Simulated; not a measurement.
# Ga9Ru3Tm3, PBE: a self-consistent calculation at fixed positions

Program: an electronic-structure code (development build), plane waves with its own PAW datasets. The cell is strained, with displaced atoms. It was generated, and needn't be a real material.

## Input

Lengths are in Å, energies in eV and positions fractional. Keys for the starting density, mixing and convergence are left out.

```yaml
crystal:
  lattice:
    - [6.514635, -0.077707, 0.002971]
    - [-0.077707, 6.309526, 0.086593]
    - [0.002971, 0.086593, 6.261944]
  atoms:
    - { symbol: Ga, position: [0.480294, 0.519833, 0.518769] }
    - { symbol: Ga, position: [0.233088, 0.232156, 0.228565] }
    - { symbol: Ga, position: [0.78168, 0.212855, 0.204308] }
    - { symbol: Ga, position: [0.83434, 0.787534, 0.24713] }
    - { symbol: Ga, position: [0.202637, 0.790818, 0.197694] }
    - { symbol: Ga, position: [0.207979, 0.787503, 0.799987] }
    - { symbol: Ga, position: [0.77976, 0.751134, 0.825254] }
    - { symbol: Ga, position: [0.813634, 0.209267, 0.772794] }
    - { symbol: Ga, position: [0.180257, 0.203917, 0.804642] }
    - { symbol: Ru, position: [0.518982, 0.996634, 0.975532] }
    - { symbol: Ru, position: [0.989035, 0.502962, 0.998068] }
    - { symbol: Ru, position: [0.001561, 0.985549, 0.510483] }
    - { symbol: Tm, position: [0.997241, 0.492016, 0.499546] }
    - { symbol: Tm, position: [0.469658, 0.030208, 0.51139] }
    - { symbol: Tm, position: [0.487973, 0.51139, 0.979356] }
kpoints:
  mp_grid: { grid: [3, 3, 3], shift: [0.0, 0.5, 0.0] }
magnetization:
  spin_polarized: false
scf:
  occupations: { method: fermi_dirac }
  lower_state_search: "off"
hamiltonian:
  pseudopotentials: { kind: paw }
  xc: pbe
basis:
  ecutwfc: 420
```

## Result

- Free energy: -90422.5390 eV per cell, -6028.1693 eV per atom (its zero depends on the PAW datasets)
- Energy extrapolated to zero smearing: -90421.9599 eV per cell
- Valence electrons: 234
- k-points at the start of the run: 14
- Spin: not polarised

Electrons near each atom are the smooth valence density's integral over a sphere (radii in Å: Ga 1.40, Ru 1.40, Tm 1.40). The spheres may overlap, only waves up to 11 Å⁻¹ are summed, and the values aren't ionic charges.

| Atom | Electrons |
|---|---|
| Ga 1 | 11.88 |
| Ga 2 | 12.17 |
| Ga 3 | 12.15 |
| Ga 4 | 12.44 |
| Ga 5 | 12.30 |
| Ga 6 | 12.41 |
| Ga 7 | 12.44 |
| Ga 8 | 12.38 |
| Ga 9 | 12.34 |
| Ru 10 | 15.17 |
| Ru 11 | 15.47 |
| Ru 12 | 15.35 |
| Tm 13 | 21.08 |
| Tm 14 | 21.03 |
| Tm 15 | 21.05 |

Long-wave Fourier components of the smooth valence density, as its integral over the cell times exp(-iG·r), in electrons:

| h k l | d, Å | Re | Im |
|---|---|---|---|
| 1 0 0 | 6.513 | 10.2 | -4.97 |
| 0 1 0 | 6.306 | 0.37 | 0.07 |
| 0 0 1 | 6.260 | 5.08 | 7.33 |
| 1 -1 0 | 4.587 | -14.6 | -4.92 |
| 1 0 1 | 4.517 | -16.0 | -0.94 |
| 1 0 -1 | 4.510 | -14.5 | 8.58 |
| 0 1 1 | 4.505 | -16.6 | 5.92 |
| 1 1 0 | 4.477 | -14.7 | 0.02 |
| 0 1 -1 | 4.383 | -16.3 | 6.54 |
| 1 -1 -1 | 3.734 | 13.1 | 6.04 |
| 1 1 1 | 3.677 | 21.6 | 1.99 |
| 1 -1 1 | 3.667 | 2.03 | 6.59 |
| 1 1 -1 | 3.607 | -0.34 | -3.02 |
| 2 0 0 | 3.257 | 27.9 | 13.2 |

This state isn't known to be the ground state.
